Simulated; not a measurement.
# GaTl, a composed functional: a self-consistent calculation at fixed positions

Program: an electronic-structure code (development build), plane waves with its own PAW datasets. The cell is a known structure type with other elements put in, then strained and with its atoms displaced. It was generated, and needn't be a real material.

## Input

Lengths are in Å, energies in eV and positions fractional. Keys for the starting density, mixing and convergence are left out.

```yaml
crystal:
  lattice:
    - [3.436977, -0.054052, 0.047853]
    - [-0.054052, 3.324717, -0.021111]
    - [0.047853, -0.021111, 3.413945]
  atoms:
    - { symbol: Ga, position: [0.50534, 0.502516, 0.475885] }
    - { symbol: Tl, position: [0.999346, 0.010768, 0.006943] }
kpoints:
  mp_grid: { grid: [5, 5, 5], shift: [0.0, 0.5, 0.0] }
magnetization:
  spin_polarized: false
scf:
  occupations: { method: fermi_dirac }
  lower_state_search: "off"
hamiltonian:
  pseudopotentials: { kind: paw }
  xc: { exchange: r2scan, correlation: pbesol }
basis:
  ecutwfc: 500
```

## Result

- Free energy: -15267.5719 eV per cell, -7633.7859 eV per atom (its zero depends on the PAW datasets)
- Energy extrapolated to zero smearing: -15267.5614 eV per cell
- Valence electrons: 26
- k-points at the start of the run: 63
- Spin: not polarised

Electrons near each atom are the smooth valence density's integral over a sphere (radii in Å: Ga 1.40, Tl 1.40). The spheres may overlap, only waves up to 11 Å⁻¹ are summed, and the values aren't ionic charges.

| Atom | Electrons |
|---|---|
| Ga 1 | 11.99 |
| Tl 2 | 11.43 |

Long-wave Fourier components of the smooth valence density, as its integral over the cell times exp(-iG·r), in electrons:

| h k l | d, Å | Re | Im |
|---|---|---|---|
| 1 0 0 | 3.435 | -1.82 | 0.36 |
| 0 0 1 | 3.413 | -1.73 | -1.80 |
| 0 1 0 | 3.323 | -1.91 | -0.37 |
| 1 0 1 | 2.455 | 13.4 | 0.73 |
| 1 -1 0 | 2.427 | 13.3 | 0.24 |
| 0 1 -1 | 2.395 | 13.0 | -1.44 |
| 1 0 -1 | 2.388 | 12.9 | -1.20 |
| 0 1 1 | 2.367 | 12.8 | 0.49 |
| 1 1 0 | 2.351 | 12.8 | -0.70 |
| 1 -1 1 | 2.005 | -3.05 | -0.82 |
| 1 -1 -1 | 1.952 | -3.09 | 1.57 |
| 1 1 1 | 1.946 | -3.15 | -1.08 |
| 1 1 -1 | 1.927 | -3.05 | 1.27 |
| 2 0 0 | 1.717 | 8.83 | -0.39 |

This state isn't known to be the ground state.
